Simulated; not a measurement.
# La2Ru4, PBE: a self-consistent calculation at fixed positions

Program: an electronic-structure code (development build), plane waves with its own PAW datasets. The cell is a known structure type with other elements put in, at an estimated volume. It was generated, and needn't be a real material.

## Input

Lengths are in Å, energies in eV and positions fractional. Keys for the starting density, mixing and convergence are left out.

```yaml
crystal:
  lattice:
    - [0.0, 3.909961, 3.909961]
    - [3.909961, 0.0, 3.909961]
    - [3.909961, 3.909961, 0.0]
  atoms:
    - { symbol: La, position: [0.0, 0.0, 0.0] }
    - { symbol: La, position: [0.25, 0.25, 0.25] }
    - { symbol: Ru, position: [0.625, 0.625, 0.625] }
    - { symbol: Ru, position: [0.125, 0.625, 0.625] }
    - { symbol: Ru, position: [0.625, 0.625, 0.125] }
    - { symbol: Ru, position: [0.625, 0.125, 0.625] }
kpoints:
  mp_grid: { grid: [4, 4, 4], shift: [0.0, 0.0, 0.0] }
magnetization:
  spin_polarized: false
scf:
  occupations: { method: fermi_dirac, width: 0.0323 }
  lower_state_search: "off"
hamiltonian:
  pseudopotentials: { kind: paw }
  xc: pbe
basis:
  ecutwfc: 420
```

## Result

- Free energy: -36015.2858 eV per cell, -6002.5476 eV per atom (its zero depends on the PAW datasets)
- Energy extrapolated to zero smearing: -36015.2619 eV per cell
- Valence electrons: 86
- k-points at the start of the run: 8
- Spin: not polarised

Electrons near each atom are the smooth valence density's integral over a sphere (radii in Å: La 1.40, Ru 1.40). The spheres may overlap, only waves up to 11 Å⁻¹ are summed, and the values aren't ionic charges.

| Atom | Electrons |
|---|---|
| La 1 | 8.34 |
| La 2 | 8.34 |
| Ru 3 | 15.08 |
| Ru 4 | 15.08 |
| Ru 5 | 15.08 |
| Ru 6 | 15.08 |

Long-wave Fourier components of the smooth valence density, as its integral over the cell times exp(-iG·r), in electrons:

| h k l | d, Å | Re | Im |
|---|---|---|---|
| 0 1 0 | 4.515 | -11.1 | 11.1 |
| 1 0 0 | 4.515 | -11.1 | 11.1 |
| 0 0 1 | 4.515 | -11.1 | 11.1 |
| 1 1 1 | 4.515 | -11.1 | -11.1 |
| 1 2 1 | 2.765 | 6.70 | 0.00 |
| 1 -1 0 | 2.765 | 6.70 | 0.00 |
| 2 1 1 | 2.765 | 6.70 | 0.00 |
| 0 1 -1 | 2.765 | 6.70 | 0.00 |
| 1 0 -1 | 2.765 | 6.70 | 0.00 |
| 1 1 2 | 2.765 | 6.70 | 0.00 |
| 0 2 1 | 2.358 | 12.9 | 12.9 |
| 1 1 -1 | 2.358 | 12.9 | -12.9 |
| 1 2 0 | 2.358 | 12.9 | 12.9 |
| 1 -1 1 | 2.358 | 12.9 | -12.9 |

This state isn't known to be the ground state.
